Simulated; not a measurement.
# In4Ru2, a composed functional: a self-consistent calculation at fixed positions

Program: an electronic-structure code (development build), plane waves with its own PAW datasets. The cell is a known structure type with other elements put in, then strained and with its atoms displaced. It was generated, and needn't be a real material.

## Input

Lengths are in Å, energies in eV and positions fractional. Keys for the starting density, mixing and convergence are left out.

```yaml
crystal:
  lattice:
    - [6.084588, -0.041389, -0.154539]
    - [-0.046577, 6.565345, 0.047151]
    - [-0.083543, 0.022651, 3.194423]
  atoms:
    - { symbol: In, position: [0.180758, 0.350398, 0.986881] }
    - { symbol: In, position: [0.817073, 0.616488, 0.993918] }
    - { symbol: In, position: [0.663226, 0.155709, 0.444782] }
    - { symbol: In, position: [0.311359, 0.859862, 0.557305] }
    - { symbol: Ru, position: [0.986223, 0.999674, 0.013191] }
    - { symbol: Ru, position: [0.515403, 0.49555, 0.519031] }
kpoints:
  mp_grid: { grid: [3, 3, 6], shift: [0.0, 0.5, 0.0] }
magnetization:
  spin_polarized: false
scf:
  occupations: { method: cold, width: 0.1484 }
  lower_state_search: "off"
hamiltonian:
  pseudopotentials: { kind: paw }
  xc: { exchange: r2scan, correlation: pbe }
basis:
  ecutwfc: 500
```

## Result

- Free energy: -34223.5801 eV per cell, -5703.9300 eV per atom (its zero depends on the PAW datasets)
- Energy extrapolated to zero smearing: -34223.5866 eV per cell
- Valence electrons: 84
- k-points at the start of the run: 28
- Spin: not polarised

Electrons near each atom are the smooth valence density's integral over a sphere (radii in Å: In 1.40, Ru 1.40). The spheres may overlap, only waves up to 11 Å⁻¹ are summed, and the values aren't ionic charges.

| Atom | Electrons |
|---|---|
| In 1 | 11.55 |
| In 2 | 11.65 |
| In 3 | 11.62 |
| In 4 | 11.50 |
| Ru 5 | 15.18 |
| Ru 6 | 15.39 |

Long-wave Fourier components of the smooth valence density, as its integral over the cell times exp(-iG·r), in electrons:

| h k l | d, Å | Re | Im |
|---|---|---|---|
| 0 1 0 | 6.564 | -1.58 | -2.62 |
| 1 0 0 | 6.078 | -0.70 | 1.86 |
| 1 -1 0 | 4.490 | 13.9 | -3.79 |
| 1 1 0 | 4.431 | 15.5 | -1.57 |
| 0 2 0 | 3.282 | 14.8 | 0.77 |
| 0 0 1 | 3.191 | 0.96 | 1.44 |
| 2 0 0 | 3.039 | 0.34 | -1.87 |
| 1 -2 0 | 2.904 | -24.0 | 3.17 |
| 1 0 -1 | 2.887 | 26.0 | 1.57 |
| 0 1 1 | 2.886 | -2.96 | -2.49 |
| 1 2 0 | 2.872 | 26.4 | 3.57 |
| 0 1 -1 | 2.854 | 4.37 | 1.93 |
| 2 -1 0 | 2.772 | 18.0 | 3.06 |
| 1 0 1 | 2.767 | 34.0 | -0.81 |

This state isn't known to be the ground state.
